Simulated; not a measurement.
# Nb3N3, LDA +U: a self-consistent calculation at fixed positions

Program: an electronic-structure code (development build), plane waves with its own PAW datasets. The cell is a known structure type with other elements put in, at an estimated volume. It was generated, and needn't be a real material.

## Input

Lengths are in Å, energies in eV and positions fractional. Keys for the starting density, mixing and convergence are left out.

```yaml
crystal:
  lattice:
    - [4.207876, 0.0, 0.0]
    - [0.0, 4.207876, 0.0]
    - [0.0, 0.0, 4.207876]
  atoms:
    - { symbol: Nb, position: [0.5, 0.5, 0.0] }
    - { symbol: Nb, position: [0.0, 0.5, 0.5] }
    - { symbol: Nb, position: [0.5, 0.0, 0.5] }
    - { symbol: "N", position: [0.5, 0.0, 0.0] }
    - { symbol: "N", position: [0.0, 0.5, 0.0] }
    - { symbol: "N", position: [0.0, 0.0, 0.5] }
kpoints:
  mp_grid: { grid: [4, 4, 4], shift: [0.0, 0.0, 0.0] }
magnetization:
  spin_polarized: true
scf:
  occupations: { method: fermi_dirac }
hamiltonian:
  pseudopotentials: { kind: paw }
  xc: lda
  hubbard:
    projectors: all-electron-ortho-atomic
    sites:
      - { species: Nb, l: d, u_eff: 2.77 }
      - { species: "N", l: p, u_eff: 0.0 }
    v: [{ species: [Nb, "N"], l: [d, p], v: 0.94, r_cut: 2.525 }]
basis:
  ecutwfc: 420
```

## Result

- Free energy: -14446.7426 eV per cell, -2407.7904 eV per atom (its zero depends on the PAW datasets)
- Energy extrapolated to zero smearing: -14446.6741 eV per cell
- Valence electrons: 54
- k-points at the start of the run: 10
- Spin: collinear, with every site's spin moment under 0.01 μB

Electrons near each atom are the smooth valence density's integral over a sphere (radii in Å: Nb 1.40, N 1.02). The spheres may overlap, only waves up to 11 Å⁻¹ are summed, and the values aren't ionic charges.

| Atom | Electrons |
|---|---|
| Nb 1 | 11.77 |
| Nb 2 | 11.77 |
| Nb 3 | 11.77 |
| N 4 | 4.99 |
| N 5 | 4.99 |
| N 6 | 4.99 |

Long-wave Fourier components of the smooth valence density, as its integral over the cell times exp(-iG·r), in electrons:

| h k l | d, Å | Re | Im |
|---|---|---|---|
| 0 0 1 | 4.208 | -4.86 | 0.00 |
| 0 1 0 | 4.208 | -4.86 | 0.00 |
| 1 0 0 | 4.208 | -4.86 | 0.00 |
| 0 1 1 | 2.975 | -9.92 | 0.00 |
| 0 1 -1 | 2.975 | -9.92 | 0.00 |
| 1 0 1 | 2.975 | -9.92 | 0.00 |
| 1 0 -1 | 2.975 | -9.92 | 0.00 |
| 1 1 0 | 2.975 | -9.92 | 0.00 |
| 1 -1 0 | 2.975 | -9.92 | 0.00 |
| 1 1 1 | 2.429 | 7.14 | 0.00 |
| 1 1 -1 | 2.429 | 7.14 | 0.00 |
| 1 -1 1 | 2.429 | 7.14 | 0.00 |
| 1 -1 -1 | 2.429 | 7.14 | 0.00 |
| 0 0 2 | 2.104 | 19.1 | 0.00 |

This state isn't known to be the ground state.
